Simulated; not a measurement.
# Ba4Ge2Se8, LDA: a self-consistent calculation at fixed positions

Program: an electronic-structure code (development build), plane waves with its own PAW datasets. The cell matches entry 7222505 of the Crystallography Open Database, at 1.035 times its volume per atom.

## Input

Lengths are in Å, energies in eV and positions fractional. Keys for the starting density, mixing and convergence are left out.

```yaml
crystal:
  lattice:
    - [7.0761314, 0.0, 0.0]
    - [0.0, 7.17525672, 0.0]
    - [-3.04166029, 0.0, 8.76646078]
  atoms:
    - { symbol: Ba, position: [0.2854, 0.25, 0.07688] }
    - { symbol: Ba, position: [0.7146, 0.75, 0.92312] }
    - { symbol: Ba, position: [0.21266, 0.25, 0.5458] }
    - { symbol: Ba, position: [0.78734, 0.75, 0.4542] }
    - { symbol: Ge, position: [0.79291, 0.25, 0.71097] }
    - { symbol: Ge, position: [0.20709, 0.75, 0.28903] }
    - { symbol: Se, position: [0.63161, 0.25, 0.44204] }
    - { symbol: Se, position: [0.36839, 0.75, 0.55796] }
    - { symbol: Se, position: [0.98951, 0.49117, 0.22706] }
    - { symbol: Se, position: [0.01049, 0.99117, 0.77294] }
    - { symbol: Se, position: [0.01049, 0.50883, 0.77294] }
    - { symbol: Se, position: [0.98951, 0.00883, 0.22706] }
    - { symbol: Se, position: [0.5857, 0.25, 0.86643] }
    - { symbol: Se, position: [0.4143, 0.75, 0.13357] }
kpoints:
  mp_grid: { grid: [3, 3, 2], shift: [0.0, 0.5, 0.0] }
magnetization:
  spin_polarized: false
scf:
  occupations: { method: gaussian, width: 0.0375 }
  lower_state_search: "off"
hamiltonian:
  pseudopotentials: { kind: paw }
  xc: lda
basis:
  ecutwfc: 420
```

## Result

- Free energy: -74634.7310 eV per cell, -5331.0522 eV per atom (its zero depends on the PAW datasets)
- Energy extrapolated to zero smearing: -74634.7310 eV per cell
- Valence electrons: 196
- k-points at the start of the run: 8
- Spin: not polarised

Electrons near each atom are the smooth valence density's integral over a sphere (radii in Å: Ba 1.40, Ge 1.40, Se 1.40). The spheres may overlap, only waves up to 11 Å⁻¹ are summed, and the values aren't ionic charges.

| Atom | Electrons |
|---|---|
| Ba 1 | 7.29 |
| Ba 2 | 7.29 |
| Ba 3 | 7.33 |
| Ba 4 | 7.33 |
| Ge 5 | 13.16 |
| Ge 6 | 13.16 |
| Se 7 | 15.00 |
| Se 8 | 15.00 |
| Se 9 | 15.05 |
| Se 10 | 15.05 |
| Se 11 | 15.05 |
| Se 12 | 15.05 |
| Se 13 | 15.02 |
| Se 14 | 15.02 |

Long-wave Fourier components of the smooth valence density, as its integral over the cell times exp(-iG·r), in electrons:

| h k l | d, Å | Re | Im |
|---|---|---|---|
| 0 0 1 | 8.767 | -7.09 | 0.00 |
| 1 0 0 | 6.685 | 20.6 | 0.00 |
| 1 0 -1 | 6.428 | 28.1 | 0.00 |
| 0 1 1 | 5.553 | 29.2 | 0.00 |
| 0 1 -1 | 5.553 | -29.2 | 0.00 |
| 1 1 0 | 4.891 | 32.6 | 0.00 |
| 1 -1 0 | 4.891 | -32.6 | 0.00 |
| 1 1 -1 | 4.788 | -8.15 | 0.00 |
| 1 -1 -1 | 4.788 | 8.15 | 0.00 |
| 1 0 1 | 4.634 | -20.4 | 0.00 |
| 0 0 2 | 4.383 | -37.8 | 0.00 |
| 1 0 -2 | 4.383 | -35.7 | 0.00 |
| 1 1 1 | 3.893 | -18.6 | 0.00 |
| 1 -1 1 | 3.893 | 18.6 | 0.00 |

This state isn't known to be the ground state.
